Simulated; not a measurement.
# Ru2Sn8Mg2, PBE: a self-consistent calculation at fixed positions

Program: an electronic-structure code (development build), plane waves with its own PAW datasets. The cell matches entry 1534610 of the Crystallography Open Database, at 0.997 times its volume per atom.

## Input

Lengths are in Å, energies in eV and positions fractional. Keys for the starting density, mixing and convergence are left out.

```yaml
crystal:
  lattice:
    - [0.0, 6.73922, 0.0]
    - [6.73922, 0.0, 0.0]
    - [3.36961, 3.36961, -5.584054]
  atoms:
    - { symbol: Ru, position: [0.25, 0.25, 0.5] }
    - { symbol: Ru, position: [0.75, 0.75, 0.5] }
    - { symbol: Sn, position: [0.70555, 0.51527, 0.27918] }
    - { symbol: Sn, position: [0.51527, 0.01527, 0.27918] }
    - { symbol: Sn, position: [0.01527, 0.20555, 0.27918] }
    - { symbol: Sn, position: [0.20555, 0.70555, 0.27918] }
    - { symbol: Sn, position: [0.79445, 0.29445, 0.72082] }
    - { symbol: Sn, position: [0.98473, 0.79445, 0.72082] }
    - { symbol: Sn, position: [0.48473, 0.98473, 0.72082] }
    - { symbol: Sn, position: [0.29445, 0.48473, 0.72082] }
    - { symbol: Mg, position: [0.0, 0.0, 0.0] }
    - { symbol: Mg, position: [0.5, 0.5, 0.0] }
kpoints:
  mp_grid: { grid: [3, 3, 3], shift: [0.0, 0.0, 0.0] }
magnetization:
  spin_polarized: false
scf:
  occupations: { method: fermi_dirac }
  lower_state_search: "off"
hamiltonian:
  pseudopotentials: { kind: paw }
  xc: pbe
basis:
  ecutwfc: 420
```

## Result

- Free energy: -63800.9545 eV per cell, -5316.7462 eV per atom (its zero depends on the PAW datasets)
- Energy extrapolated to zero smearing: -63800.9206 eV per cell
- Valence electrons: 164
- k-points at the start of the run: 6
- Spin: not polarised

Electrons near each atom are the smooth valence density's integral over a sphere (radii in Å: Ru 1.40, Sn 1.40, Mg 1.40). The spheres may overlap, only waves up to 11 Å⁻¹ are summed, and the values aren't ionic charges.

| Atom | Electrons |
|---|---|
| Ru 1 | 15.19 |
| Ru 2 | 15.19 |
| Sn 3 | 12.32 |
| Sn 4 | 12.32 |
| Sn 5 | 12.32 |
| Sn 6 | 12.32 |
| Sn 7 | 12.32 |
| Sn 8 | 12.32 |
| Sn 9 | 12.32 |
| Sn 10 | 12.32 |
| Mg 11 | 9.09 |
| Mg 12 | 9.09 |

Long-wave Fourier components of the smooth valence density, as the integral over the cell of the density times exp(-iG·r), in electrons:

| h k l | d, Å | Re | Im |
|---|---|---|---|
| 0 0 1 | 5.584 | -27.0 | 0.00 |
| 1 1 1 | 4.765 | 15.1 | 0.00 |
| 1 -1 0 | 4.765 | 15.1 | 0.00 |
| 1 1 0 | 3.625 | -2.90 | 0.00 |
| 1 1 2 | 3.625 | -2.90 | 0.00 |
| 1 -1 1 | 3.625 | -2.90 | 0.00 |
| 1 -1 -1 | 3.625 | -2.90 | 0.00 |
| 0 2 1 | 3.370 | 10.2 | 0.00 |
| 2 0 1 | 3.370 | 10.2 | 0.00 |
| 1 2 1 | 2.910 | 31.2 | 0.00 |
| 1 2 2 | 2.910 | 31.2 | 0.00 |
| 1 -2 0 | 2.910 | -31.2 | 0.00 |
| 1 -2 -1 | 2.910 | -31.2 | 0.00 |
| 2 1 1 | 2.910 | -31.2 | 0.00 |

This state isn't known to be the ground state.
